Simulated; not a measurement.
# Li2PbSi, a composed functional: a self-consistent calculation at fixed positions

Program: an electronic-structure code (development build), plane waves with its own PAW datasets. The cell is a known structure type with other elements put in, then strained and with its atoms displaced. It was generated, and needn't be a real material.

## Input

Lengths are in Å, energies in eV and positions fractional. Keys for the starting density, mixing and convergence are left out.

```yaml
crystal:
  lattice:
    - [-0.087056, 3.387602, 3.267298]
    - [3.282621, -0.076996, 3.257239]
    - [3.250092, 3.345013, -0.044467]
  atoms:
    - { symbol: Li, position: [0.150223, 0.36963, 0.21932] }
    - { symbol: Pb, position: [0.988598, 0.017247, 0.041902] }
    - { symbol: Si, position: [0.724372, 0.804488, 0.81411] }
    - { symbol: Li, position: [0.46347, 0.434563, 0.539089] }
kpoints:
  mp_grid: { grid: [3, 3, 3], shift: [0, 0, 0] }
magnetization:
  spin_polarized: false
scf:
  occupations: { method: gaussian, width: 0.2279 }
hamiltonian:
  pseudopotentials: { kind: paw }
  xc:
    exchange: pbe
    correlation: pbe
    exx: { coeff: 0.124, omega: 0.34 }
basis:
  ecutwfc: 420
```

## Result

The hybrid ran on the mesh above. Its free energy and density were then corrected to a 5×5×5 mesh, by adding the change that a PBE run showed between the two meshes.

- Free energy: -12952.9774 eV per cell, -3238.2444 eV per atom (its zero depends on the PAW datasets)
- Valence electrons: 24
- k-points at the start of the run: 14
- Spin: not polarised

Electrons near each atom are the smooth valence density's integral over a sphere (radii in Å: Li 1.40, Pb 1.40, Si 1.40). The spheres may overlap, only waves up to 11 Å⁻¹ are summed, and the values aren't ionic charges.

| Atom | Electrons |
|---|---|
| Li 1 | 2.81 |
| Pb 2 | 12.19 |
| Si 3 | 3.14 |
| Li 4 | 2.74 |

Long-wave Fourier components of the smooth valence density, as its integral over the cell times exp(-iG·r), in electrons:

| h k l | d, Å | Re | Im |
|---|---|---|---|
| 1 0 0 | 3.900 | 8.27 | 0.38 |
| 0 1 0 | 3.883 | 6.59 | -1.62 |
| 0 0 1 | 3.836 | 8.09 | -2.26 |
| 1 1 1 | 3.767 | 5.67 | -2.98 |
| 1 0 1 | 3.403 | 7.54 | -2.77 |
| 0 1 1 | 3.308 | 6.95 | -0.69 |
| 1 1 0 | 3.284 | 6.49 | 1.35 |
| 1 -1 0 | 2.416 | 7.83 | 2.51 |
| 0 1 -1 | 2.376 | 8.02 | 0.54 |
| 2 1 1 | 2.350 | 8.19 | 0.59 |
| 1 0 -1 | 2.350 | 8.39 | 3.41 |
| 1 1 2 | 2.331 | 7.89 | -2.51 |
| 1 2 1 | 2.311 | 7.36 | -2.17 |
| 1 -1 1 | 2.063 | 4.63 | 0.24 |

This state isn't known to be the ground state.
